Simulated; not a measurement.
# Si4Pu4, a composed functional: a self-consistent calculation at fixed positions

Program: an electronic-structure code (development build), plane waves with its own PAW datasets. The cell matches entry 1537742 of the Crystallography Open Database, at 1.005 times its volume per atom.

## Input

Lengths are in Å, energies in eV and positions fractional. Keys for the starting density, mixing and convergence are left out.

```yaml
crystal:
  lattice:
    - [7.946707, 0.0, 0.0]
    - [0.0, 3.853647, 0.0]
    - [0.0, 0.0, 5.736895]
  atoms:
    - { symbol: Si, position: [0.028, 0.25, 0.611] }
    - { symbol: Si, position: [0.472, 0.75, 0.111] }
    - { symbol: Si, position: [0.528, 0.25, 0.889] }
    - { symbol: Si, position: [0.972, 0.75, 0.389] }
    - { symbol: Pu, position: [0.18, 0.25, 0.125] }
    - { symbol: Pu, position: [0.32, 0.75, 0.625] }
    - { symbol: Pu, position: [0.68, 0.25, 0.375] }
    - { symbol: Pu, position: [0.82, 0.75, 0.875] }
kpoints:
  mp_grid: { grid: [3, 5, 3], shift: [0.0, 0.5, 0.5] }
magnetization:
  spin_polarized: false
scf:
  occupations: { method: fermi_dirac }
  lower_state_search: "off"
hamiltonian:
  pseudopotentials: { kind: paw }
  xc: { exchange: { slater: 0.61, b88: 0.39 }, correlation: pbe }
basis:
  ecutwfc: 420
```

## Result

- Free energy: -61581.7977 eV per cell, -7697.7247 eV per atom (its zero depends on the PAW datasets)
- Energy extrapolated to zero smearing: -61580.8975 eV per cell
- Valence electrons: 80
- k-points at the start of the run: 12
- Spin: not polarised

Electrons near each atom are the smooth valence density's integral over a sphere (radii in Å: Si 1.40, Pu 1.40). The spheres may overlap, only waves up to 11 Å⁻¹ are summed, and the values aren't ionic charges.

| Atom | Electrons |
|---|---|
| Si 1 | 3.58 |
| Si 2 | 3.58 |
| Si 3 | 3.58 |
| Si 4 | 3.58 |
| Pu 5 | 13.19 |
| Pu 6 | 13.19 |
| Pu 7 | 13.19 |
| Pu 8 | 13.19 |

Long-wave Fourier components of the smooth valence density, as the integral over the cell of the density times exp(-iG·r), in electrons:

| h k l | d, Å | Re | Im |
|---|---|---|---|
| 1 0 1 | 4.651 | 6.31 | 0.00 |
| 1 0 -1 | 4.651 | 6.31 | 0.00 |
| 2 0 0 | 3.973 | -18.2 | 0.00 |
| 2 0 1 | 3.266 | -16.7 | 0.00 |
| 2 0 -1 | 3.266 | 16.7 | 0.00 |
| 0 1 1 | 3.199 | -19.2 | 0.00 |
| 0 1 -1 | 3.199 | 19.2 | 0.00 |
| 1 1 1 | 2.967 | -17.8 | 0.00 |
| 1 1 -1 | 2.967 | -17.8 | 0.00 |
| 1 -1 1 | 2.967 | 17.8 | 0.00 |
| 1 -1 -1 | 2.967 | 17.8 | 0.00 |
| 0 0 2 | 2.868 | 0.48 | 0.00 |
| 2 1 0 | 2.766 | -21.1 | 0.00 |
| 2 -1 0 | 2.766 | 21.1 | 0.00 |

This state isn't known to be the ground state.
